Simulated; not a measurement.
# I3CdGe, PBE: a self-consistent calculation at fixed positions

Program: an electronic-structure code (development build), plane waves with its own PAW datasets. The cell is a known structure type with other elements put in, at an estimated volume. It was generated, and needn't be a real material.

## Input

Lengths are in Å, energies in eV and positions fractional. Keys for the starting density, mixing and convergence are left out.

```yaml
crystal:
  lattice:
    - [4.03227, 2.328028, 3.412344]
    - [-4.03227, 2.328028, 3.412344]
    - [0.0, -4.656065, 3.412344]
  atoms:
    - { symbol: I, position: [0.50693, 0.99874, 0.50693] }
    - { symbol: I, position: [0.50693, 0.50693, 0.99874] }
    - { symbol: I, position: [0.99874, 0.50693, 0.50693] }
    - { symbol: Cd, position: [0.01, 0.01, 0.01] }
    - { symbol: Ge, position: [0.53943, 0.53943, 0.53943] }
kpoints:
  mp_grid: { grid: [3, 3, 3], shift: [0.0, 0.0, 0.0] }
magnetization:
  spin_polarized: false
scf:
  occupations: { method: fermi_dirac }
  lower_state_search: "off"
hamiltonian:
  pseudopotentials: { kind: paw }
  xc: pbe
basis:
  ecutwfc: 420
```

## Result

- Free energy: -35088.5905 eV per cell, -7017.7181 eV per atom (its zero depends on the PAW datasets)
- Energy extrapolated to zero smearing: -35088.5454 eV per cell
- Valence electrons: 85
- k-points at the start of the run: 6
- Spin: not polarised

Electrons near each atom are the smooth valence density's integral over a sphere (radii in Å: I 1.40, Cd 1.40, Ge 1.40). The spheres may overlap, only waves up to 11 Å⁻¹ are summed, and the values aren't ionic charges.

| Atom | Electrons |
|---|---|
| I 1 | 15.07 |
| I 2 | 15.07 |
| I 3 | 15.07 |
| Cd 4 | 18.45 |
| Ge 5 | 12.73 |

Long-wave Fourier components of the smooth valence density, as its integral over the cell times exp(-iG·r), in electrons:

| h k l | d, Å | Re | Im |
|---|---|---|---|
| 0 0 1 | 5.769 | -8.79 | 3.28 |
| 0 1 0 | 5.769 | -8.79 | 3.28 |
| 1 0 0 | 5.769 | -8.79 | 3.28 |
| 1 0 1 | 4.128 | 12.8 | -7.46 |
| 1 1 0 | 4.128 | 12.8 | -7.46 |
| 0 1 1 | 4.128 | 12.8 | -7.46 |
| 0 1 -1 | 4.032 | 14.2 | 0.00 |
| 1 0 -1 | 4.032 | 14.2 | 0.00 |
| 1 -1 0 | 4.032 | 14.2 | 0.00 |
| 1 1 1 | 3.412 | 40.1 | 1.57 |
| 1 1 -1 | 3.305 | 37.1 | 0.72 |
| 1 -1 1 | 3.305 | 37.1 | 0.72 |
| 1 -1 -1 | 3.305 | 37.1 | -0.72 |
| 0 0 2 | 2.885 | 50.5 | -7.61 |

This state isn't known to be the ground state.
